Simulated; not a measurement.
# Ga8S8Se, r2SCAN: a self-consistent calculation at fixed positions

Program: an electronic-structure code (development build), plane waves with its own PAW datasets. The cell is a crystal's, with a point defect. It was generated, and needn't be a real material.

## Input

Lengths are in Å, energies in eV and positions fractional. Keys for the starting density, mixing and convergence are left out.

```yaml
crystal:
  lattice:
    - [5.562684, 3.248365, 0.034622]
    - [-1.846417, 3.234837, 0.014495]
    - [0.043509, 0.097487, 16.090981]
  atoms:
    - { symbol: Ga, position: [0.19846, 0.526303, 0.166807] }
    - { symbol: Ga, position: [0.637938, 0.024488, 0.178137] }
    - { symbol: Ga, position: [0.331641, 0.995689, 0.678392] }
    - { symbol: Ga, position: [0.851932, 0.509606, 0.670338] }
    - { symbol: Ga, position: [0.179461, 0.452309, 0.3307] }
    - { symbol: Ga, position: [0.664695, 0.08014, 0.330875] }
    - { symbol: Ga, position: [0.354947, 0.961918, 0.824902] }
    - { symbol: Ga, position: [0.839072, 0.531746, 0.831974] }
    - { symbol: S, position: [0.172768, 0.475608, 0.605923] }
    - { symbol: S, position: [0.671544, 0.017041, 0.597397] }
    - { symbol: S, position: [0.31695, 0.030778, 0.097377] }
    - { symbol: S, position: [0.841461, 0.48572, 0.099444] }
    - { symbol: S, position: [0.18484, 0.481427, 0.91016] }
    - { symbol: S, position: [0.699811, 0.004106, 0.893699] }
    - { symbol: S, position: [0.338027, 0.019469, 0.390175] }
    - { symbol: S, position: [0.801489, 0.46798, 0.417013] }
    - { symbol: Se, position: [0.476562, 0.458777, 0.041744] }
kpoints:
  mp_grid: { grid: [3, 5, 2], shift: [0.5, 0.0, 0.5] }
magnetization:
  spin_polarized: false
scf:
  occupations: { method: fermi_dirac }
  lower_state_search: "off"
hamiltonian:
  pseudopotentials: { kind: paw }
  xc: r2scan
basis:
  ecutwfc: 500
```

## Result

- Free energy: -43050.9775 eV per cell, -2532.4104 eV per atom (its zero depends on the PAW datasets)
- Energy extrapolated to zero smearing: -43050.9011 eV per cell
- Valence electrons: 168
- k-points at the start of the run: 15
- Spin: not polarised

Electrons near each atom are the smooth valence density's integral over a sphere (radii in Å: Ga 1.40, S 1.32, Se 1.40). The spheres may overlap, only waves up to 11 Å⁻¹ are summed, and the values aren't ionic charges.

| Atom | Electrons |
|---|---|
| Ga 1 | 12.21 |
| Ga 2 | 11.89 |
| Ga 3 | 12.01 |
| Ga 4 | 11.99 |
| Ga 5 | 12.06 |
| Ga 6 | 12.13 |
| Ga 7 | 11.90 |
| Ga 8 | 12.12 |
| S 9 | 5.32 |
| S 10 | 5.21 |
| S 11 | 5.76 |
| S 12 | 5.24 |
| S 13 | 5.21 |
| S 14 | 5.39 |
| S 15 | 5.46 |
| S 16 | 5.20 |
| Se 17 | 15.31 |

Long-wave Fourier components of the smooth valence density, as its integral over the cell times exp(-iG·r), in electrons:

| h k l | d, Å | Re | Im |
|---|---|---|---|
| 0 0 1 | 16.090 | 15.2 | -3.47 |
| 0 0 2 | 8.045 | -27.0 | -6.79 |
| 1 0 0 | 6.441 | -18.7 | -4.60 |
| 1 0 1 | 6.002 | -16.7 | 4.40 |
| 1 0 -1 | 5.958 | -11.0 | -12.8 |
| 0 0 3 | 5.363 | 10.1 | -11.7 |
| 1 0 2 | 5.054 | -12.0 | 6.37 |
| 1 0 -2 | 5.002 | -2.39 | -4.38 |
| 1 0 3 | 4.143 | -9.98 | 5.28 |
| 1 0 -3 | 4.100 | -0.33 | -13.4 |
| 0 0 4 | 4.022 | -48.0 | -9.38 |
| 0 1 0 | 3.724 | -12.8 | -9.12 |
| 0 1 1 | 3.635 | -24.0 | 6.59 |
| 0 1 -1 | 3.622 | 0.78 | -0.56 |

This state isn't known to be the ground state.
